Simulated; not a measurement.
# VF6Cs2Tl, a composed functional +U: a self-consistent calculation at fixed positions

Program: an electronic-structure code (development build), plane waves with its own PAW datasets. The cell is disordered. It was generated, and needn't be a real material.

## Input

Lengths are in Å, energies in eV and positions fractional. Keys for the starting density, mixing and convergence are left out.

```yaml
crystal:
  lattice:
    - [7.017335, 0.091857, -0.468058]
    - [-0.734631, 5.324026, -1.234651]
    - [-0.666237, 0.28694, 5.721646]
  atoms:
    - { symbol: V, position: [0.747238, 0.694734, 0.561594], spin: 2.0 }
    - { symbol: F, position: [0.664956, 0.208193, 0.551303] }
    - { symbol: F, position: [0.290342, 0.652041, 0.215288] }
    - { symbol: F, position: [0.138174, 0.199682, 0.099703] }
    - { symbol: F, position: [0.475905, 0.37677, 0.454976] }
    - { symbol: F, position: [0.054874, 0.726116, 0.445614] }
    - { symbol: F, position: [0.293844, 0.769986, 0.647645] }
    - { symbol: Cs, position: [0.596224, 0.09481, 0.022774] }
    - { symbol: Cs, position: [0.101053, 0.257959, 0.60117] }
    - { symbol: Tl, position: [0.924459, 0.627421, 0.042678] }
  symmetry: { detect: false, time_reversal: true }
kpoints:
  mp_grid: { grid: [3, 4, 3], shift: [0.5, 0.5, 0.0] }
magnetization:
  spin_polarized: true
scf:
  occupations: { method: fermi_dirac, width: 0.0388 }
  lower_state_search: "off"
hamiltonian:
  pseudopotentials: { kind: paw }
  xc:
    exchange: { pbe: { weight: 1.0, kappa: 0.813, mu: 0.27 } }
    correlation: { pbesol: 1.0 }
  hubbard:
    projectors: atomic
    sites: [{ species: V, l: d, u: 4.66, j: 0.73 }]
basis:
  ecutwfc: 420
```

## Result

- Free energy: -30814.1418 eV per cell, -3081.4142 eV per atom (its zero depends on the PAW datasets)
- Energy extrapolated to zero smearing: -30814.1329 eV per cell
- Valence electrons: 86
- k-points at the start of the run: 18
- Spin: collinear
- Total spin moment of the cell: about 2.0 μB

Electrons near each atom are the smooth valence density's integral over a sphere (radii in Å: V 1.40, F 0.96, Cs 1.40, Tl 1.40). The spheres may overlap, only waves up to 11 Å⁻¹ are summed, and the values aren't ionic charges. The spin moments are the program's own, from other spheres that don't overlap.

| Atom | Electrons | Spin moment, μB |
|---|---|---|
| V 1 | 11.38 | 2.56 |
| F 2 | 6.62 | -0.23 |
| F 3 | 6.55 | -0.20 |
| F 4 | 6.61 | -0.01 |
| F 5 | 6.55 | -0.41 |
| F 6 | 6.63 | -0.10 |
| F 7 | 6.58 | -0.24 |
| Cs 8 | 6.69 | 0.01 |
| Cs 9 | 6.71 | 0.00 |
| Tl 10 | 11.17 | 0.00 |

Eigenvalues of the Hubbard occupation matrices (spin up; spin down):

- V 1 3d: 0.07 0.22 0.99 1.00 1.00; 0.02 0.03 0.04 0.07 0.10

Long-wave Fourier components of the smooth valence density, as its integral over the cell times exp(-iG·r), in electrons:

| h k l | d, Å | Re | Im |
|---|---|---|---|
| 1 0 0 | 6.852 | 6.75 | 0.27 |
| 0 0 1 | 5.578 | -14.7 | -2.82 |
| 0 1 0 | 5.392 | -10.9 | 9.08 |
| 1 0 -1 | 4.827 | 15.2 | -0.86 |
| 1 -1 0 | 4.554 | -4.01 | -10.5 |
| 0 1 -1 | 4.286 | 5.28 | -9.11 |
| 1 1 0 | 3.979 | -4.51 | 9.62 |
| 1 0 1 | 3.954 | 0.94 | -6.66 |
| 1 1 -1 | 3.709 | -19.5 | -2.43 |
| 0 1 1 | 3.567 | 4.21 | -0.08 |
| 1 -1 1 | 3.562 | -5.23 | 3.90 |
| 1 -1 -1 | 3.494 | -5.14 | 5.43 |
| 2 0 0 | 3.426 | -5.97 | -7.79 |
| 2 0 -1 | 3.222 | 5.60 | 12.5 |

This state isn't known to be the ground state.
